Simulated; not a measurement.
# Te4Ag6Ni2, r2SCAN: a self-consistent calculation at fixed positions

Program: an electronic-structure code (development build), plane waves with its own PAW datasets. The cell is a known structure type with other elements put in, then strained and with its atoms displaced. It was generated, and needn't be a real material.

## Input

Lengths are in Å, energies in eV and positions fractional. Keys for the starting density, mixing and convergence are left out.

```yaml
crystal:
  lattice:
    - [4.465908, -0.005369, -0.019852]
    - [-0.005555, 4.62719, -0.002606]
    - [-0.066676, -0.008457, 14.955778]
  atoms:
    - { symbol: Te, position: [0.973716, 0.602072, 0.133159] }
    - { symbol: Te, position: [0.471286, 0.47979, 0.629514] }
    - { symbol: Te, position: [0.99623, 0.50328, 0.866474] }
    - { symbol: Te, position: [0.522845, 0.477878, 0.374171] }
    - { symbol: Ag, position: [0.059247, 0.006662, 0.327458] }
    - { symbol: Ag, position: [0.492317, 0.030079, 0.830924] }
    - { symbol: Ag, position: [0.961551, 0.027393, 0.684528] }
    - { symbol: Ag, position: [0.543432, 0.959983, 0.185275] }
    - { symbol: Ag, position: [0.556721, 0.515981, 0.99809] }
    - { symbol: Ag, position: [0.02395, 0.559615, 0.503008] }
    - { symbol: Ni, position: [0.040752, 0.010303, 0.0036] }
    - { symbol: Ni, position: [0.597688, 0.034856, 0.509198] }
kpoints:
  mp_grid: { grid: [4, 4, 2], shift: [0.5, 0.0, 0.5] }
magnetization:
  spin_polarized: false
scf:
  occupations: { method: fermi_dirac }
  lower_state_search: "off"
hamiltonian:
  pseudopotentials: { kind: paw }
  xc: r2scan
basis:
  ecutwfc: 500
```

## Result

- Free energy: -85289.0697 eV per cell, -7107.4225 eV per atom (its zero depends on the PAW datasets)
- Energy extrapolated to zero smearing: -85288.9541 eV per cell
- Valence electrons: 214
- k-points at the start of the run: 16
- Spin: not polarised

Electrons near each atom are the smooth valence density's integral over a sphere (radii in Å: Te 1.40, Ag 1.40, Ni 1.38). The spheres may overlap, only waves up to 11 Å⁻¹ are summed, and the values aren't ionic charges.

| Atom | Electrons |
|---|---|
| Te 1 | 14.08 |
| Te 2 | 14.01 |
| Te 3 | 14.00 |
| Te 4 | 13.98 |
| Ag 5 | 17.82 |
| Ag 6 | 17.82 |
| Ag 7 | 17.82 |
| Ag 8 | 17.91 |
| Ag 9 | 17.96 |
| Ag 10 | 17.95 |
| Ni 11 | 17.04 |
| Ni 12 | 17.06 |

Long-wave Fourier components of the smooth valence density, as its integral over the cell times exp(-iG·r), in electrons:

| h k l | d, Å | Re | Im |
|---|---|---|---|
| 0 0 1 | 14.955 | -0.51 | 1.24 |
| 0 0 2 | 7.478 | 22.0 | 0.86 |
| 0 0 3 | 4.985 | -1.53 | 3.72 |
| 0 1 0 | 4.627 | 15.8 | 4.91 |
| 1 0 0 | 4.466 | 2.42 | 11.6 |
| 0 1 -1 | 4.422 | -11.7 | 9.24 |
| 0 1 1 | 4.419 | 14.7 | 4.95 |
| 1 0 -1 | 4.290 | 4.96 | -1.20 |
| 1 0 1 | 4.269 | 4.05 | -0.75 |
| 0 1 -2 | 3.937 | -41.6 | 4.03 |
| 0 1 2 | 3.933 | -21.2 | 2.01 |
| 1 0 -2 | 3.849 | -7.51 | 7.27 |
| 1 0 2 | 3.819 | 10.5 | 4.41 |
| 0 0 4 | 3.739 | 0.73 | -1.80 |

This state isn't known to be the ground state.
